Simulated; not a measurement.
# TlCl, PBE: a self-consistent calculation at fixed positions

Program: an electronic-structure code (development build), plane waves with its own PAW datasets. The cell matches entry 1011364 of the Crystallography Open Database, at 1.034 times its volume per atom.

## Input

Lengths are in Å, energies in eV and positions fractional. Keys for the starting density, mixing and convergence are left out.

```yaml
crystal:
  lattice:
    - [3.872703, 0.0, 0.0]
    - [0.0, 3.872703, 0.0]
    - [0.0, 0.0, 3.872703]
  atoms:
    - { symbol: Tl, position: [0.0, 0.0, 0.0] }
    - { symbol: Cl, position: [0.5, 0.5, 0.5] }
kpoints:
  mp_grid: { grid: [5, 5, 5], shift: [0.0, 0.0, 0.0] }
magnetization:
  spin_polarized: false
scf:
  occupations: { method: fermi_dirac }
  lower_state_search: "off"
hamiltonian:
  pseudopotentials: { kind: paw }
  xc: pbe
basis:
  ecutwfc: 420
```

## Result

- Free energy: -12525.6083 eV per cell, -6262.8042 eV per atom (its zero depends on the PAW datasets)
- Energy extrapolated to zero smearing: -12525.6083 eV per cell
- Valence electrons: 20
- k-points at the start of the run: 10
- Spin: not polarised

Electrons near each atom are the smooth valence density's integral over a sphere (radii in Å: Tl 1.40, Cl 1.28). The spheres may overlap, only waves up to 11 Å⁻¹ are summed, and the values aren't ionic charges.

| Atom | Electrons |
|---|---|
| Tl 1 | 11.11 |
| Cl 2 | 6.16 |

Long-wave Fourier components of the smooth valence density, as its integral over the cell times exp(-iG·r), in electrons:

| h k l | d, Å | Re | Im |
|---|---|---|---|
| 0 0 1 | 3.873 | 3.88 | 0.00 |
| 0 1 0 | 3.873 | 3.88 | 0.00 |
| 1 0 0 | 3.873 | 3.88 | 0.00 |
| 0 1 1 | 2.738 | 9.30 | 0.00 |
| 0 1 -1 | 2.738 | 9.30 | 0.00 |
| 1 0 1 | 2.738 | 9.30 | 0.00 |
| 1 0 -1 | 2.738 | 9.30 | 0.00 |
| 1 1 0 | 2.738 | 9.30 | 0.00 |
| 1 -1 0 | 2.738 | 9.30 | 0.00 |
| 1 1 1 | 2.236 | 2.81 | 0.00 |
| 1 1 -1 | 2.236 | 2.81 | 0.00 |
| 1 -1 1 | 2.236 | 2.81 | 0.00 |
| 1 -1 -1 | 2.236 | 2.81 | 0.00 |
| 0 0 2 | 1.936 | 4.80 | 0.00 |

This state isn't known to be the ground state.
